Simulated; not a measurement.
# ZrSi, a composed functional: a self-consistent calculation at fixed positions

Program: an electronic-structure code (development build), plane waves with its own PAW datasets. The cell is a known structure type with other elements put in, at an estimated volume. It was generated, and needn't be a real material.

## Input

Lengths are in Å, energies in eV and positions fractional. Keys for the starting density, mixing and convergence are left out.

```yaml
crystal:
  lattice:
    - [0.0, 2.498516, 2.498516]
    - [2.498516, 0.0, 2.498516]
    - [2.498516, 2.498516, 0.0]
  atoms:
    - { symbol: Zr, position: [0.5, 0.5, 0.5] }
    - { symbol: Si, position: [0.0, 0.0, 0.0] }
kpoints:
  mp_grid: { grid: [4, 4, 4], shift: [0, 0, 0] }
magnetization:
  spin_polarized: false
scf:
  occupations: { method: fermi_dirac, width: 0.0126 }
hamiltonian:
  pseudopotentials: { kind: paw }
  xc:
    exchange: pbe
    correlation: pbe
    exx: { coeff: 0.482, omega: 0.117 }
basis:
  ecutwfc: 420
```

## Result

The hybrid ran on the mesh above. Its free energy and density were then corrected to a 6×6×6 mesh, by adding the change that a PBE run showed between the two meshes.

- Free energy: -4825.8627 eV per cell, -2412.9313 eV per atom (its zero depends on the PAW datasets)
- Valence electrons: 16
- k-points at the start of the run: 8
- Spin: not polarised

Electrons near each atom are the smooth valence density's integral over a sphere (radii in Å: Zr 1.40, Si 1.40). The spheres may overlap, only waves up to 11 Å⁻¹ are summed, and the values aren't ionic charges.

| Atom | Electrons |
|---|---|
| Zr 1 | 10.51 |
| Si 2 | 4.11 |

Long-wave Fourier components of the smooth valence density, as its integral over the cell times exp(-iG·r), in electrons:

| h k l | d, Å | Re | Im |
|---|---|---|---|
| 1 1 1 | 2.885 | -4.62 | 0.00 |
| 0 0 1 | 2.885 | -4.62 | 0.00 |
| 0 1 0 | 2.885 | -4.62 | 0.00 |
| 1 0 0 | 2.885 | -4.62 | 0.00 |
| 0 1 1 | 2.498 | 5.15 | 0.00 |
| 1 0 1 | 2.498 | 5.15 | 0.00 |
| 1 1 0 | 2.498 | 5.15 | 0.00 |
| 1 2 1 | 1.767 | 2.22 | 0.00 |
| 2 1 1 | 1.767 | 2.22 | 0.00 |
| 0 1 -1 | 1.767 | 2.22 | 0.00 |
| 1 0 -1 | 1.767 | 2.22 | 0.00 |
| 1 1 2 | 1.767 | 2.22 | 0.00 |
| 1 -1 0 | 1.767 | 2.22 | 0.00 |
| 0 1 2 | 1.507 | -1.69 | 0.00 |

This state isn't known to be the ground state.
